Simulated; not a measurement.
# Ge2S4, PBE: a self-consistent calculation at fixed positions

Program: an electronic-structure code (development build), plane waves with its own PAW datasets. The cell is a known structure type with other elements put in, at an estimated volume. It was generated, and needn't be a real material.

## Input

Lengths are in Å, energies in eV and positions fractional. Keys for the starting density, mixing and convergence are left out.

```yaml
crystal:
  lattice:
    - [0.0, 5.250905, 0.0]
    - [5.250905, 0.0, 0.0]
    - [2.625452, 2.625452, -4.73738]
  atoms:
    - { symbol: Ge, position: [0.5, 0.5, 0.0] }
    - { symbol: S, position: [0.3882, 0.8944, 0.7436] }
    - { symbol: S, position: [0.1056, 0.1318, 0.2564] }
    - { symbol: S, position: [0.8682, 0.362, 0.7436] }
    - { symbol: S, position: [0.638, 0.6118, 0.2564] }
    - { symbol: Ge, position: [0.25, 0.75, 0.5] }
kpoints:
  mp_grid: { grid: [4, 4, 4], shift: [0.0, 0.0, 0.5] }
magnetization:
  spin_polarized: false
scf:
  occupations: { method: fermi_dirac }
  lower_state_search: "off"
hamiltonian:
  pseudopotentials: { kind: paw }
  xc: pbe
basis:
  ecutwfc: 420
```

## Result

- Free energy: -12199.8285 eV per cell, -2033.3048 eV per atom (its zero depends on the PAW datasets)
- Energy extrapolated to zero smearing: -12199.8285 eV per cell
- Valence electrons: 52
- k-points at the start of the run: 12
- Spin: not polarised

Electrons near each atom are the smooth valence density's integral over a sphere (radii in Å: Ge 1.40, S 1.32). The spheres may overlap, only waves up to 11 Å⁻¹ are summed, and the values aren't ionic charges.

| Atom | Electrons |
|---|---|
| Ge 1 | 13.32 |
| S 2 | 5.33 |
| S 3 | 5.33 |
| S 4 | 5.33 |
| S 5 | 5.33 |
| Ge 6 | 13.20 |

Long-wave Fourier components of the smooth valence density, as its integral over the cell times exp(-iG·r), in electrons:

| h k l | d, Å | Re | Im |
|---|---|---|---|
| 0 0 1 | 4.737 | -0.67 | 0.00 |
| 0 1 0 | 4.593 | -11.2 | 10.5 |
| 0 1 1 | 4.593 | -11.2 | -10.5 |
| 1 0 0 | 4.593 | -11.2 | -10.5 |
| 1 0 1 | 4.593 | -11.2 | 10.5 |
| 1 1 1 | 3.713 | -0.04 | 0.00 |
| 1 -1 0 | 3.713 | -0.04 | 0.00 |
| 1 1 0 | 2.922 | 19.0 | -9.97 |
| 1 1 2 | 2.922 | 19.0 | 9.97 |
| 1 -1 1 | 2.922 | 19.0 | -9.97 |
| 1 -1 -1 | 2.922 | 19.0 | 9.97 |
| 0 1 2 | 2.706 | -8.97 | 9.32 |
| 0 1 -1 | 2.706 | -8.97 | -9.32 |
| 1 0 2 | 2.706 | -8.97 | -9.32 |

This state isn't known to be the ground state.
